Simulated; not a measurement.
# LaCoO3, PBE +U: a self-consistent calculation at fixed positions

Program: an electronic-structure code (development build), plane waves with its own PAW datasets. The cell is strained, with displaced atoms. It was generated, and needn't be a real material.

## Input

Lengths are in Å, energies in eV and positions fractional. Keys for the starting density, mixing and convergence are left out.

```yaml
crystal:
  lattice:
    - [3.789241, 0.097829, 0.000281]
    - [0.097829, 4.021788, -0.011375]
    - [0.000281, -0.011375, 3.860716]
  atoms:
    - { symbol: La, position: [0.992062, 0.992243, 0.016206] }
    - { symbol: Co, position: [0.51242, 0.514552, 0.520523] }
    - { symbol: O, position: [0.50638, 0.476244, 0.998267] }
    - { symbol: O, position: [0.997186, 0.515809, 0.5243] }
    - { symbol: O, position: [0.490743, 0.978319, 0.520285] }
kpoints:
  mp_grid: { grid: [5, 5, 5], shift: [0.5, 0.5, 0.5] }
magnetization:
  spin_polarized: true
scf:
  occupations: { method: fermi_dirac }
hamiltonian:
  pseudopotentials: { kind: paw }
  xc: pbe
  hubbard:
    projectors: all-electron-ortho-atomic
    sites: [{ species: Co, l: d, u_eff: 1.48 }]
basis:
  ecutwfc: 420
```

## Result

- Free energy: -13080.8901 eV per cell, -2616.1780 eV per atom (its zero depends on the PAW datasets)
- Energy extrapolated to zero smearing: -13080.8716 eV per cell
- Valence electrons: 46
- k-points at the start of the run: 63
- Spin: collinear
- Total spin moment of the cell: about 1.8 μB

Electrons near each atom are the smooth valence density's integral over a sphere (radii in Å: La 1.40, Co 1.39, O 0.95). The spheres may overlap, only waves up to 11 Å⁻¹ are summed, and the values aren't ionic charges. The spin moments are the program's own, from other spheres that don't overlap.

| Atom | Electrons | Spin moment, μB |
|---|---|---|
| La 1 | 8.09 | 0.00 |
| Co 2 | 17.71 | 1.58 |
| O 3 | 5.68 | 0.03 |
| O 4 | 5.70 | 0.04 |
| O 5 | 5.67 | -0.01 |

Eigenvalues of the Hubbard occupation matrices (spin up; spin down):

- Co 2 3d: 0.74 0.76 0.99 0.99 0.99; 0.26 0.28 0.30 0.97 0.97

Long-wave Fourier components of the smooth valence density, as the integral over the cell of the density times exp(-iG·r), in electrons:

| h k l | d, Å | Re | Im |
|---|---|---|---|
| 0 1 0 | 4.018 | -13.1 | 2.02 |
| 0 0 1 | 3.861 | -13.0 | 2.68 |
| 1 0 0 | 3.786 | -13.2 | 1.35 |
| 1 1 0 | 2.827 | 11.2 | -1.70 |
| 0 1 -1 | 2.792 | 11.3 | -0.53 |
| 0 1 1 | 2.776 | 10.8 | -4.60 |
| 1 0 1 | 2.704 | 10.7 | -2.19 |
| 1 0 -1 | 2.703 | 10.8 | 1.37 |
| 1 -1 0 | 2.689 | 10.7 | -0.80 |
| 1 1 -1 | 2.285 | 2.11 | 2.63 |
| 1 1 1 | 2.277 | 2.64 | 2.96 |
| 1 -1 1 | 2.211 | 1.91 | -0.44 |
| 1 -1 -1 | 2.202 | 1.84 | -0.87 |
| 0 2 0 | 2.009 | 19.6 | -0.49 |

This state isn't known to be the ground state.
